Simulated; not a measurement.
# O, r2SCAN: a self-consistent calculation at fixed positions

Program: an electronic-structure code (development build), plane waves with its own PAW datasets. The system is an isolated atom, molecule or cluster in a periodic box.

## Input

Lengths are in Å, energies in eV and positions fractional. Keys for the starting density, mixing and convergence are left out.

```yaml
crystal:
  lattice:
    - [7.485003, 0.0, 0.0]
    - [0.0, 7.485003, 0.0]
    - [0.0, 0.0, 7.485003]
  atoms:
    - { symbol: O, position: [0.5, 0.5, 0.5], spin: 2.0 }
kpoints:
  mp_grid: { grid: [1, 1, 1], shift: [0.0, 0.0, 0.0] }
magnetization:
  spin_polarized: true
scf:
  occupations: { method: fermi_dirac }
hamiltonian:
  pseudopotentials: { kind: paw }
  xc: r2scan
basis:
  ecutwfc: 500
```

## Result

- Free energy: -563.1420 eV per cell, -563.1420 eV per atom (its zero depends on the PAW datasets)
- Energy extrapolated to zero smearing: -563.1419 eV per cell
- Valence electrons: 6
- k-points at the start of the run: 1 (the crystal's symmetry wasn't imposed)
- Spin: collinear
- Total spin moment of the cell: about 2.0 μB

Electrons near each atom are the smooth valence density's integral over a sphere (radii in Å: O 0.95). The spheres may overlap, only waves up to 11 Å⁻¹ are summed, and the values aren't ionic charges. The spin moments are the program's own, from other spheres that don't overlap.

| Atom | Electrons | Spin moment, μB |
|---|---|---|
| O 1 | 5.04 | 2.00 |

Long-wave Fourier components of the smooth valence density, as its integral over the cell times exp(-iG·r), in electrons:

| h k l | d, Å | Re | Im |
|---|---|---|---|
| 0 0 1 | 7.485 | -5.65 | 0.00 |
| 0 1 0 | 7.485 | -5.65 | 0.00 |
| 1 0 0 | 7.485 | -5.63 | 0.00 |
| 0 1 1 | 5.293 | 5.37 | 0.00 |
| 0 1 -1 | 5.293 | 5.29 | 0.00 |
| 1 0 1 | 5.293 | 5.25 | 0.00 |
| 1 0 -1 | 5.293 | 5.37 | 0.00 |
| 1 1 0 | 5.293 | 5.36 | 0.00 |
| 1 -1 0 | 5.293 | 5.25 | 0.00 |
| 1 1 1 | 4.322 | -5.05 | 0.00 |
| 1 1 -1 | 4.322 | -5.08 | 0.00 |
| 1 -1 1 | 4.322 | -4.88 | 0.00 |
| 1 -1 -1 | 4.322 | -5.05 | 0.00 |
| 0 0 2 | 3.743 | 4.76 | 0.00 |

This state isn't known to be the ground state.
